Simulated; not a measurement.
# CaI2, RPBE: a self-consistent calculation at fixed positions

Program: an electronic-structure code (development build), plane waves with its own PAW datasets. The cell is a known structure type with other elements put in, at an estimated volume. It was generated, and needn't be a real material.

## Input

Lengths are in Å, energies in eV and positions fractional. Keys for the starting density, mixing and convergence are left out.

```yaml
crystal:
  lattice:
    - [4.298552, 0.0, 0.0]
    - [-2.149276, 3.722661, 0.0]
    - [0.0, 0.0, 7.143488]
  atoms:
    - { symbol: Ca, position: [0.0, 0.0, 0.0] }
    - { symbol: I, position: [0.33333, 0.66667, 0.25] }
    - { symbol: I, position: [0.66667, 0.33333, 0.75] }
kpoints:
  mp_grid: { grid: [5, 5, 3], shift: [0.0, 0.0, 0.5] }
magnetization:
  spin_polarized: false
scf:
  occupations: { method: cold, width: 0.1669 }
  lower_state_search: "off"
hamiltonian:
  pseudopotentials: { kind: paw }
  xc: rpbe
basis:
  ecutwfc: 420
```

## Result

- Free energy: -16869.9880 eV per cell, -5623.3293 eV per atom (its zero depends on the PAW datasets)
- Energy extrapolated to zero smearing: -16869.9880 eV per cell
- Valence electrons: 44
- k-points at the start of the run: 12
- Spin: not polarised

Electrons near each atom are the smooth valence density's integral over a sphere (radii in Å: Ca 1.40, I 1.40). The spheres may overlap, only waves up to 11 Å⁻¹ are summed, and the values aren't ionic charges.

| Atom | Electrons |
|---|---|
| Ca 1 | 8.45 |
| I 2 | 15.18 |
| I 3 | 15.18 |

Long-wave Fourier components of the smooth valence density, as its integral over the cell times exp(-iG·r), in electrons:

| h k l | d, Å | Re | Im |
|---|---|---|---|
| 0 0 1 | 7.144 | 8.64 | 0.00 |
| 0 1 0 | 3.723 | -5.41 | 0.00 |
| 1 0 0 | 3.723 | -5.41 | 0.00 |
| 1 -1 0 | 3.723 | -5.41 | 0.00 |
| 0 0 2 | 3.572 | -16.8 | 0.00 |
| 1 0 1 | 3.301 | -13.0 | 0.00 |
| 1 0 -1 | 3.301 | 25.0 | 0.00 |
| 1 -1 1 | 3.301 | 25.0 | 0.00 |
| 1 -1 -1 | 3.301 | -13.0 | 0.00 |
| 0 1 1 | 3.301 | 25.0 | 0.00 |
| 0 1 -1 | 3.301 | -13.0 | 0.00 |
| 1 0 2 | 2.577 | 13.5 | 0.00 |
| 1 0 -2 | 2.577 | 13.8 | 0.00 |
| 1 -1 2 | 2.577 | 13.8 | 0.00 |

This state isn't known to be the ground state.
